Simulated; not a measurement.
# Ca2H2Br2, r2SCAN: a self-consistent calculation at fixed positions

Program: an electronic-structure code (development build), plane waves with its own PAW datasets. The cell matches entry 9009166 of the Crystallography Open Database, at 0.979 times its volume per atom.

## Input

Lengths are in Å, energies in eV and positions fractional. Keys for the starting density, mixing and convergence are left out.

```yaml
crystal:
  lattice:
    - [3.831063, 0.0, 0.0]
    - [0.0, 3.831063, 0.0]
    - [0.0, 0.0, 7.855764]
  atoms:
    - { symbol: Ca, position: [0.0, 0.5, 0.14] }
    - { symbol: Ca, position: [0.5, 0.0, 0.86] }
    - { symbol: H, position: [0.0, 0.0, 0.0] }
    - { symbol: H, position: [0.5, 0.5, 0.0] }
    - { symbol: Br, position: [0.0, 0.5, 0.67] }
    - { symbol: Br, position: [0.5, 0.0, 0.33] }
kpoints:
  mp_grid: { grid: [5, 5, 3], shift: [0.0, 0.0, 0.0] }
magnetization:
  spin_polarized: false
scf:
  occupations: { method: fermi_dirac, width: 0.0161 }
  lower_state_search: "off"
hamiltonian:
  pseudopotentials: { kind: paw }
  xc: r2scan
basis:
  ecutwfc: 500
```

## Result

- Free energy: -9269.8971 eV per cell, -1544.9829 eV per atom (its zero depends on the PAW datasets)
- Energy extrapolated to zero smearing: -9269.8971 eV per cell
- Valence electrons: 36
- k-points at the start of the run: 12
- Spin: not polarised

Electrons near each atom are the smooth valence density's integral over a sphere (radii in Å: Ca 1.40, H 0.66, Br 1.40). The spheres may overlap, only waves up to 11 Å⁻¹ are summed, and the values aren't ionic charges.

| Atom | Electrons |
|---|---|
| Ca 1 | 8.45 |
| Ca 2 | 8.45 |
| H 3 | 0.72 |
| H 4 | 0.72 |
| Br 5 | 6.13 |
| Br 6 | 6.13 |

Long-wave Fourier components of the smooth valence density, as its integral over the cell times exp(-iG·r), in electrons:

| h k l | d, Å | Re | Im |
|---|---|---|---|
| 0 0 1 | 7.856 | 7.30 | 0.00 |
| 0 0 2 | 3.928 | -5.19 | 0.00 |
| 0 1 1 | 3.443 | 0.00 | 3.14 |
| 0 1 -1 | 3.443 | 0.00 | -3.14 |
| 1 0 1 | 3.443 | 0.00 | -3.14 |
| 1 0 -1 | 3.443 | 0.00 | 3.14 |
| 0 1 2 | 2.743 | 0.00 | 14.3 |
| 0 1 -2 | 2.743 | 0.00 | -14.3 |
| 1 0 2 | 2.743 | 0.00 | -14.3 |
| 1 0 -2 | 2.743 | 0.00 | 14.3 |
| 1 1 0 | 2.709 | -13.3 | 0.00 |
| 1 -1 0 | 2.709 | -13.3 | 0.00 |
| 0 0 3 | 2.619 | -3.09 | 0.00 |
| 1 1 1 | 2.561 | -2.85 | 0.00 |

This state isn't known to be the ground state.
